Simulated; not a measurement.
# FeCo, LDA with spin-orbit coupling: a self-consistent calculation at fixed positions

Program: an electronic-structure code (development build), plane waves with its own PAW datasets. The cell is a known structure type with other elements put in, at an estimated volume. It was generated, and needn't be a real material.

## Input

Lengths are in Å, energies in eV and positions fractional. Keys for the starting density, mixing and convergence are left out.

```yaml
crystal:
  lattice:
    - [2.46451283, 0.0, 0.0]
    - [-1.23225641, 2.13433072, 0.0]
    - [0.0, 0.0, 3.99251078]
  atoms:
    - { symbol: Fe, position: [0.333333333, 0.666666667, 0.25], spin: 2.38, spin_axis: [0.34013, -0.90279, -0.26321] }
    - { symbol: Co, position: [0.666666667, 0.333333333, 0.75], spin: 1.78, spin_axis: [-0.4954, 0.85173, -0.17071] }
kpoints:
  mp_grid: { grid: [8, 8, 5], shift: [0.0, 0.0, 0.0] }
magnetization:
  noncollinear: true
  spin_orbit: true
scf:
  occupations: { method: fermi_dirac }
hamiltonian:
  pseudopotentials: { kind: paw_fr }
  xc: lda
basis:
  ecutwfc: 420
```

## Result

The moments were held by a constraint that the input above leaves out: spin_locking {"lock_directions": true}.

- Free energy: -9483.0912 eV per cell, -4741.5456 eV per atom (its zero depends on the PAW datasets)
- Energy extrapolated to zero smearing: -9483.0328 eV per cell
- Valence electrons: 33
- k-points at the start of the run: 320
- Spin: spinor wavefunctions
- Total spin moment of the cell: about (-0.2, 0.4, -0.1) μB

Electrons near each atom are the smooth valence density's integral over a sphere (radii in Å: Fe 1.40, Co 1.39). The spheres may overlap, only waves up to 11 Å⁻¹ are summed, and the values aren't ionic charges. The spin moments are the program's own, under a smooth weight round each atom that overlaps its neighbours', so an atom can show some of a neighbour's spin and they needn't add up to the total.

| Atom | Electrons | Spin moment (x, y, z), μB |
|---|---|---|
| Fe 1 | 16.30 | 0.00, 0.01, 0.00 |
| Co 2 | 17.17 | -0.25, 0.43, -0.09 |

Long-wave Fourier components of the smooth valence density, as its integral over the cell times exp(-iG·r), in electrons:

| h k l | d, Å | Re | Im |
|---|---|---|---|
| 0 0 1 | 3.993 | 0.00 | 1.10 |
| 1 0 0 | 2.134 | -9.45 | 1.03 |
| 0 1 0 | 2.134 | -9.45 | -1.03 |
| 1 -1 0 | 2.134 | -9.45 | -1.03 |
| 0 0 2 | 1.996 | -17.8 | 0.00 |
| 1 0 1 | 1.882 | -14.6 | -0.59 |
| 1 0 -1 | 1.882 | 14.6 | 0.59 |
| 0 1 1 | 1.882 | 14.6 | -0.59 |
| 0 1 -1 | 1.882 | -14.6 | 0.59 |
| 1 -1 1 | 1.882 | 14.6 | -0.59 |
| 1 -1 -1 | 1.882 | -14.6 | 0.59 |
| 1 0 2 | 1.458 | 6.22 | -0.99 |
| 1 0 -2 | 1.458 | 6.22 | -0.99 |
| 0 1 2 | 1.458 | 6.22 | 0.99 |
